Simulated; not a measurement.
# Ni3O3, BLYP +U: a self-consistent calculation at fixed positions

Program: an electronic-structure code (development build), plane waves with its own PAW datasets. The cell is a slab in vacuum. It was generated, and needn't be a real material.

## Input

Lengths are in Å, energies in eV and positions fractional. Keys for the starting density, mixing and convergence are left out.

```yaml
crystal:
  lattice:
    - [3.01207, 0.0, 0.0]
    - [1.504491, 2.600369, 0.0]
    - [0.0, 0.0, 22.92834921]
  atoms:
    - { symbol: Ni, position: [0.189304, 0.351282, 0.41686414], spin: 2.0 }
    - { symbol: Ni, position: [0.599008, 0.569139, 0.525571], spin: 2.0 }
    - { symbol: Ni, position: [0.8554, 0.874724, 0.6292799], spin: 2.0 }
    - { symbol: O, position: [0.585574, 0.602732, 0.3707201] }
    - { symbol: O, position: [0.839803, 0.995042, 0.47925057] }
    - { symbol: O, position: [0.24117, 0.236681, 0.57728973] }
kpoints:
  mp_grid: { grid: [7, 7, 1], shift: [0.5, 0.5, 0.0] }
magnetization:
  spin_polarized: true
scf:
  occupations: { method: fermi_dirac }
hamiltonian:
  pseudopotentials: { kind: paw }
  xc: blyp
  hubbard:
    sites: [{ species: Ni, l: d, u_eff: 1.84 }]
    projectors: all-electron-ortho-atomic
efield:
  axis: 3
  dipole_correction: true
basis:
  ecutwfc: 420
```

## Result

- Free energy: -19245.6303 eV per cell, -3207.6050 eV per atom (its zero depends on the PAW datasets)
- Energy extrapolated to zero smearing: -19245.5688 eV per cell
- Valence electrons: 72
- k-points at the start of the run: 25
- Spin: collinear
- Total spin moment of the cell: about 0.6 μB

Electrons near each atom are the smooth valence density's integral over a sphere (radii in Å: Ni 1.38, O 0.95). The spheres may overlap, only waves up to 11 Å⁻¹ are summed, and the values aren't ionic charges. The spin moments are the program's own, from other spheres that don't overlap.

| Atom | Electrons | Spin moment, μB |
|---|---|---|
| Ni 1 | 17.54 | 1.07 |
| Ni 2 | 17.90 | -1.38 |
| Ni 3 | 17.30 | 1.14 |
| O 4 | 5.44 | -0.09 |
| O 5 | 5.70 | -0.07 |
| O 6 | 5.68 | 0.03 |

Long-wave Fourier components of the smooth valence density, as its integral over the cell times exp(-iG·r), in electrons:

| h k l | d, Å | Re | Im |
|---|---|---|---|
| 0 0 1 | 22.928 | -60.7 | 4.57 |
| 0 0 2 | 11.464 | 33.1 | -5.37 |
| 0 0 3 | 7.643 | -3.73 | 1.78 |
| 0 0 4 | 5.732 | -14.0 | 3.08 |
| 0 0 5 | 4.586 | 15.0 | -4.65 |
| 0 0 6 | 3.821 | -4.44 | 0.18 |
| 0 0 7 | 3.276 | -7.66 | 9.25 |
| 0 0 8 | 2.866 | 13.1 | -19.3 |
| 1 0 0 | 2.607 | 1.16 | 7.06 |
| 1 1 0 | 2.606 | -7.95 | 3.94 |
| 0 1 0 | 2.600 | -8.73 | 2.65 |
| 1 0 1 | 2.591 | -9.65 | -1.25 |
| 1 0 -1 | 2.591 | 11.1 | -9.13 |
| 1 1 1 | 2.589 | -1.72 | 1.73 |

This state isn't known to be the ground state.
